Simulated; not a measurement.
# Se4Sb2Tl, a composed functional: a self-consistent calculation at fixed positions

Program: an electronic-structure code (development build), plane waves with its own PAW datasets. The cell is a crystal's, with a point defect. It was generated, and needn't be a real material.

## Input

Lengths are in Å, energies in eV and positions fractional. Keys for the starting density, mixing and convergence are left out.

```yaml
crystal:
  lattice:
    - [4.13292, 0.010472, 0.057937]
    - [0.011274, 4.468788, -0.066725]
    - [0.166326, -0.177934, 11.922387]
  atoms:
    - { symbol: Se, position: [0.990511, 0.499327, 0.250369] }
    - { symbol: Se, position: [0.504777, 0.507356, 0.781112] }
    - { symbol: Se, position: [0.991354, 0.530831, 0.729778] }
    - { symbol: Se, position: [0.437389, 0.561042, 0.204424] }
    - { symbol: Sb, position: [0.02834, 0.003034, 0.01331] }
    - { symbol: Sb, position: [0.51687, 0.012219, 0.499512] }
    - { symbol: Tl, position: [0.995276, 0.537726, 0.529759] }
kpoints:
  mp_grid: { grid: [4, 4, 2], shift: [0.5, 0.0, 0.0] }
magnetization:
  spin_polarized: false
scf:
  occupations: { method: gaussian, width: 0.2772 }
  lower_state_search: "off"
hamiltonian:
  pseudopotentials: { kind: paw }
  xc: { exchange: { pbe: 0.11, rpw86: 0.89 }, correlation: lyp }
basis:
  ecutwfc: 420
```

## Result

- Free energy: -46539.6244 eV per cell, -6648.5178 eV per atom (its zero depends on the PAW datasets)
- Energy extrapolated to zero smearing: -46539.4591 eV per cell
- Valence electrons: 107
- k-points at the start of the run: 16
- Spin: not polarised

Electrons near each atom are the smooth valence density's integral over a sphere (radii in Å: Se 1.40, Sb 1.40, Tl 1.40). The spheres may overlap, only waves up to 11 Å⁻¹ are summed, and the values aren't ionic charges.

| Atom | Electrons |
|---|---|
| Se 1 | 15.60 |
| Se 2 | 15.40 |
| Se 3 | 15.63 |
| Se 4 | 15.58 |
| Sb 5 | 12.80 |
| Sb 6 | 13.02 |
| Tl 7 | 11.47 |

Long-wave Fourier components of the smooth valence density, as its integral over the cell times exp(-iG·r), in electrons:

| h k l | d, Å | Re | Im |
|---|---|---|---|
| 0 0 1 | 11.915 | -6.81 | 1.26 |
| 0 0 2 | 5.957 | -17.8 | -11.7 |
| 0 1 0 | 4.467 | -37.7 | 9.11 |
| 0 1 -1 | 4.225 | 3.26 | 3.16 |
| 0 1 1 | 4.142 | 5.40 | -3.68 |
| 1 0 0 | 4.132 | 9.65 | -3.55 |
| 0 0 3 | 3.972 | -19.4 | 0.53 |
| 1 0 1 | 3.938 | -0.03 | -5.19 |
| 1 0 -1 | 3.870 | 10.1 | -4.04 |
| 0 1 -2 | 3.627 | 53.1 | -11.3 |
| 0 1 2 | 3.524 | 59.3 | -0.03 |
| 1 0 2 | 3.441 | 1.25 | -4.32 |
| 1 0 -2 | 3.351 | 6.36 | 7.59 |
| 1 1 0 | 3.042 | -6.90 | 1.40 |

This state isn't known to be the ground state.
